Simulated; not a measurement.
# Bi2Hf, r2SCAN with spin-orbit coupling: a self-consistent calculation at fixed positions

Program: an electronic-structure code (development build), plane waves with its own PAW datasets. The cell is a known structure type with other elements put in, then strained and with its atoms displaced. It was generated, and needn't be a real material.

## Input

Lengths are in Å, energies in eV and positions fractional. Keys for the starting density, mixing and convergence are left out.

```yaml
crystal:
  lattice:
    - [-2.407694, 2.374881, 3.244775]
    - [2.453265, -2.212137, 3.151327]
    - [2.492724, 2.297167, -3.114983]
  atoms:
    - { symbol: Bi, position: [0.738871, 0.254375, 0.487906] }
    - { symbol: Bi, position: [0.250659, 0.760807, 0.494184] }
    - { symbol: Hf, position: [0.012822, 0.995264, 0.004297] }
kpoints:
  mp_grid: { grid: [5, 5, 5], shift: [0.5, 0.5, 0.0] }
magnetization:
  noncollinear: true
  spin_orbit: true
scf:
  occupations: { method: fermi_dirac }
hamiltonian:
  pseudopotentials: { kind: paw_fr }
  xc: r2scan
basis:
  ecutwfc: 500
```

## Result

- Free energy: -40460.5324 eV per cell, -13486.8441 eV per atom (its zero depends on the PAW datasets)
- Energy extrapolated to zero smearing: -40460.4968 eV per cell
- Valence electrons: 56
- k-points at the start of the run: 63
- Spin: spinor wavefunctions, with every site's spin moment under 0.01 μB

Electrons near each atom are the smooth valence density's integral over a sphere (radii in Å: Bi 1.40, Hf 1.40). The spheres may overlap, only waves up to 11 Å⁻¹ are summed, and the values aren't ionic charges.

| Atom | Electrons |
|---|---|
| Bi 1 | 13.22 |
| Bi 2 | 13.24 |
| Hf 3 | 24.22 |

Long-wave Fourier components of the smooth valence density, as its integral over the cell times exp(-iG·r), in electrons:

| h k l | d, Å | Re | Im |
|---|---|---|---|
| 0 1 0 | 3.934 | 20.6 | 0.59 |
| 1 0 -1 | 3.885 | 20.4 | -1.09 |
| 1 0 0 | 3.866 | 19.2 | -1.65 |
| 0 1 -1 | 3.676 | 19.5 | 1.14 |
| 0 0 1 | 3.453 | 0.68 | -1.55 |
| 1 -1 0 | 3.335 | 0.80 | -3.49 |
| 1 1 -1 | 3.194 | 1.14 | 0.78 |
| 1 -1 -1 | 2.472 | 27.4 | -0.95 |
| 1 1 0 | 2.403 | 26.6 | -0.92 |
| 2 0 -1 | 2.341 | 25.7 | -1.81 |
| 1 -1 1 | 2.333 | 25.3 | -0.41 |
| 1 1 -2 | 2.291 | 25.0 | -1.36 |
| 0 2 -1 | 2.274 | 24.7 | -0.44 |
| 0 1 1 | 2.118 | 12.5 | -0.01 |

This state isn't known to be the ground state.
